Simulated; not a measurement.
# Pb4Tl8Se16Zr4, r2SCAN: a self-consistent calculation at fixed positions

Program: an electronic-structure code (development build), plane waves with its own PAW datasets. The cell is a crystal's, with a point defect. It was generated, and needn't be a real material.

## Input

Lengths are in Å, energies in eV and positions fractional. Keys for the starting density, mixing and convergence are left out.

```yaml
crystal:
  lattice:
    - [-0.051743, 8.37117, -0.417482]
    - [5.487561, -4.547089, 7.057472]
    - [9.9523, -3.921233, -6.690236]
  atoms:
    - { symbol: Pb, position: [0.640678, 0.637419, 0.373419] }
    - { symbol: Pb, position: [0.612279, 0.11565, 0.876379] }
    - { symbol: Pb, position: [0.361753, 0.869427, 0.123869] }
    - { symbol: Pb, position: [0.386057, 0.385653, 0.617035] }
    - { symbol: Tl, position: [0.619139, 0.848591, 0.639227] }
    - { symbol: Tl, position: [0.624066, 0.359787, 0.140929] }
    - { symbol: Tl, position: [0.10319, 0.889547, 0.606142] }
    - { symbol: Tl, position: [0.122708, 0.388576, 0.118915] }
    - { symbol: Tl, position: [0.377826, 0.633999, 0.88283] }
    - { symbol: Se, position: [0.374867, 0.1351, 0.366706] }
    - { symbol: Tl, position: [0.866612, 0.615129, 0.874996] }
    - { symbol: Tl, position: [0.879108, 0.127081, 0.378495] }
    - { symbol: Zr, position: [0.148413, 0.625289, 0.380719] }
    - { symbol: Zr, position: [0.132605, 0.138282, 0.874171] }
    - { symbol: Zr, position: [0.886338, 0.898493, 0.134544] }
    - { symbol: Zr, position: [0.856182, 0.378406, 0.615269] }
    - { symbol: Se, position: [0.221201, 0.610132, 0.606844] }
    - { symbol: Se, position: [0.207468, 0.115984, 0.089945] }
    - { symbol: Se, position: [0.994275, 0.642784, 0.145012] }
    - { symbol: Se, position: [0.000965, 0.164512, 0.64764] }
    - { symbol: Se, position: [0.774981, 0.886252, 0.891152] }
    - { symbol: Se, position: [0.811605, 0.398391, 0.399713] }
    - { symbol: Se, position: [0.005788, 0.849357, 0.349869] }
    - { symbol: Se, position: [0.98856, 0.341744, 0.85141] }
    - { symbol: Se, position: [0.425373, 0.829277, 0.379475] }
    - { symbol: Se, position: [0.453164, 0.349128, 0.87484] }
    - { symbol: Se, position: [0.229326, 0.89732, 0.871357] }
    - { symbol: Se, position: [0.225456, 0.401034, 0.37197] }
    - { symbol: Se, position: [0.558055, 0.641165, 0.130355] }
    - { symbol: Se, position: [0.528585, 0.166773, 0.622818] }
    - { symbol: Tl, position: [0.780394, 0.599054, 0.634615] }
    - { symbol: Se, position: [0.745621, 0.089151, 0.128011] }
kpoints:
  mp_grid: { grid: [3, 2, 2], shift: [0.5, 0.5, 0.5] }
magnetization:
  spin_polarized: false
scf:
  occupations: { method: fermi_dirac }
  lower_state_search: "off"
hamiltonian:
  pseudopotentials: { kind: paw }
  xc: r2scan
basis:
  ecutwfc: 500
```

## Result

- Free energy: -243803.3155 eV per cell, -7618.8536 eV per atom (its zero depends on the PAW datasets)
- Energy extrapolated to zero smearing: -243803.1034 eV per cell
- Valence electrons: 464
- k-points at the start of the run: 6
- Spin: not polarised

Electrons near each atom are the smooth valence density's integral over a sphere (radii in Å: Pb 1.40, Tl 1.40, Se 1.40, Zr 1.40). The spheres may overlap, only waves up to 11 Å⁻¹ are summed, and the values aren't ionic charges.

| Atom | Electrons |
|---|---|
| Pb 1 | 11.89 |
| Pb 2 | 11.89 |
| Pb 3 | 11.87 |
| Pb 4 | 11.92 |
| Tl 5 | 11.20 |
| Tl 6 | 11.22 |
| Tl 7 | 11.19 |
| Tl 8 | 11.19 |
| Tl 9 | 11.20 |
| Se 10 | 14.70 |
| Tl 11 | 11.22 |
| Tl 12 | 11.20 |
| Zr 13 | 10.20 |
| Zr 14 | 9.91 |
| Zr 15 | 9.84 |
| Zr 16 | 9.99 |
| Se 17 | 15.09 |
| Se 18 | 15.16 |
| Se 19 | 15.05 |
| Se 20 | 15.05 |
| Se 21 | 15.06 |
| Se 22 | 15.13 |
| Se 23 | 15.08 |
| Se 24 | 15.08 |
| Se 25 | 15.31 |
| Se 26 | 15.14 |
| Se 27 | 15.05 |
| Se 28 | 15.08 |
| Se 29 | 15.06 |
| Se 30 | 15.07 |
| Tl 31 | 11.51 |
| Se 32 | 15.09 |

Long-wave Fourier components of the smooth valence density, as its integral over the cell times exp(-iG·r), in electrons:

| h k l | d, Å | Re | Im |
|---|---|---|---|
| 0 0 1 | 12.050 | -1.24 | -5.16 |
| 0 1 0 | 8.716 | -1.38 | -4.68 |
| 1 -1 0 | 7.452 | -0.82 | -1.74 |
| 1 -1 -1 | 7.379 | 23.8 | -0.90 |
| 0 1 1 | 7.305 | 48.3 | 1.48 |
| 1 0 0 | 7.116 | 14.8 | -8.24 |
| 0 1 -1 | 6.842 | 1.10 | 1.63 |
| 1 0 -1 | 6.833 | -0.04 | 8.07 |
| 0 0 2 | 6.025 | -1.19 | 8.59 |
| 1 -1 1 | 5.641 | 17.3 | 3.84 |
| 1 0 1 | 5.603 | -3.98 | 4.49 |
| 1 -1 -2 | 5.547 | -4.26 | 2.47 |
| 1 0 -2 | 5.209 | -23.9 | -8.56 |
| 0 1 2 | 5.124 | -2.29 | 0.52 |

This state isn't known to be the ground state.
